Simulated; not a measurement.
# Hg2F12Ca, r2SCAN: a self-consistent calculation at fixed positions

Program: an electronic-structure code (development build), plane waves with its own PAW datasets. The cell is a known structure type with other elements put in, at an estimated volume. It was generated, and needn't be a real material.

## Input

Lengths are in Å, energies in eV and positions fractional. Keys for the starting density, mixing and convergence are left out.

```yaml
crystal:
  lattice:
    - [5.15569, 0.0, 0.0]
    - [0.0, 5.15569, 0.0]
    - [0.0, 0.0, 8.657533]
  atoms:
    - { symbol: Hg, position: [0.0, 0.5, 0.278] }
    - { symbol: Hg, position: [0.5, 0.0, 0.722] }
    - { symbol: F, position: [0.262, 0.762, 0.278] }
    - { symbol: F, position: [0.762, 0.738, 0.722] }
    - { symbol: F, position: [0.738, 0.238, 0.278] }
    - { symbol: F, position: [0.238, 0.262, 0.722] }
    - { symbol: F, position: [0.0, 0.5, 0.057] }
    - { symbol: F, position: [0.5, 0.0, 0.943] }
    - { symbol: F, position: [0.0, 0.5, 0.499] }
    - { symbol: F, position: [0.5, 0.0, 0.501] }
    - { symbol: Ca, position: [0.0, 0.0, 0.0] }
    - { symbol: F, position: [0.262, 0.238, 0.278] }
    - { symbol: F, position: [0.238, 0.738, 0.722] }
    - { symbol: F, position: [0.738, 0.762, 0.278] }
    - { symbol: F, position: [0.762, 0.262, 0.722] }
kpoints:
  mp_grid: { grid: [4, 4, 2], shift: [0.5, 0.5, 0.0] }
magnetization:
  spin_polarized: false
scf:
  occupations: { method: fermi_dirac }
  lower_state_search: "off"
hamiltonian:
  pseudopotentials: { kind: paw }
  xc: r2scan
basis:
  ecutwfc: 500
```

## Result

- Free energy: -39177.3115 eV per cell, -2611.8208 eV per atom (its zero depends on the PAW datasets)
- Energy extrapolated to zero smearing: -39177.2090 eV per cell
- Valence electrons: 134
- k-points at the start of the run: 6
- Spin: not polarised

Electrons near each atom are the smooth valence density's integral over a sphere (radii in Å: Hg 1.40, F 0.96, Ca 1.40). The spheres may overlap, only waves up to 11 Å⁻¹ are summed, and the values aren't ionic charges.

| Atom | Electrons |
|---|---|
| Hg 1 | 19.70 |
| Hg 2 | 19.70 |
| F 3 | 6.68 |
| F 4 | 6.68 |
| F 5 | 6.68 |
| F 6 | 6.68 |
| F 7 | 6.76 |
| F 8 | 6.76 |
| F 9 | 6.64 |
| F 10 | 6.64 |
| Ca 11 | 8.09 |
| F 12 | 6.68 |
| F 13 | 6.68 |
| F 14 | 6.68 |
| F 15 | 6.68 |

Long-wave Fourier components of the smooth valence density, as its integral over the cell times exp(-iG·r), in electrons:

| h k l | d, Å | Re | Im |
|---|---|---|---|
| 0 0 1 | 8.658 | -8.29 | 0.00 |
| 0 1 0 | 5.156 | 7.43 | 0.00 |
| 1 0 0 | 5.156 | 7.43 | 0.00 |
| 0 1 1 | 4.430 | 6.94 | 31.1 |
| 0 1 -1 | 4.430 | 6.94 | -31.1 |
| 1 0 1 | 4.430 | 6.94 | -31.1 |
| 1 0 -1 | 4.430 | 6.94 | 31.1 |
| 0 0 2 | 4.329 | -46.7 | 0.00 |
| 1 1 0 | 3.646 | -45.4 | 0.00 |
| 1 -1 0 | 3.646 | -45.4 | 0.00 |
| 1 1 1 | 3.360 | 11.2 | 0.00 |
| 1 1 -1 | 3.360 | 11.2 | 0.00 |
| 1 -1 1 | 3.360 | 11.2 | 0.00 |
| 1 -1 -1 | 3.360 | 11.2 | 0.00 |

This state isn't known to be the ground state.
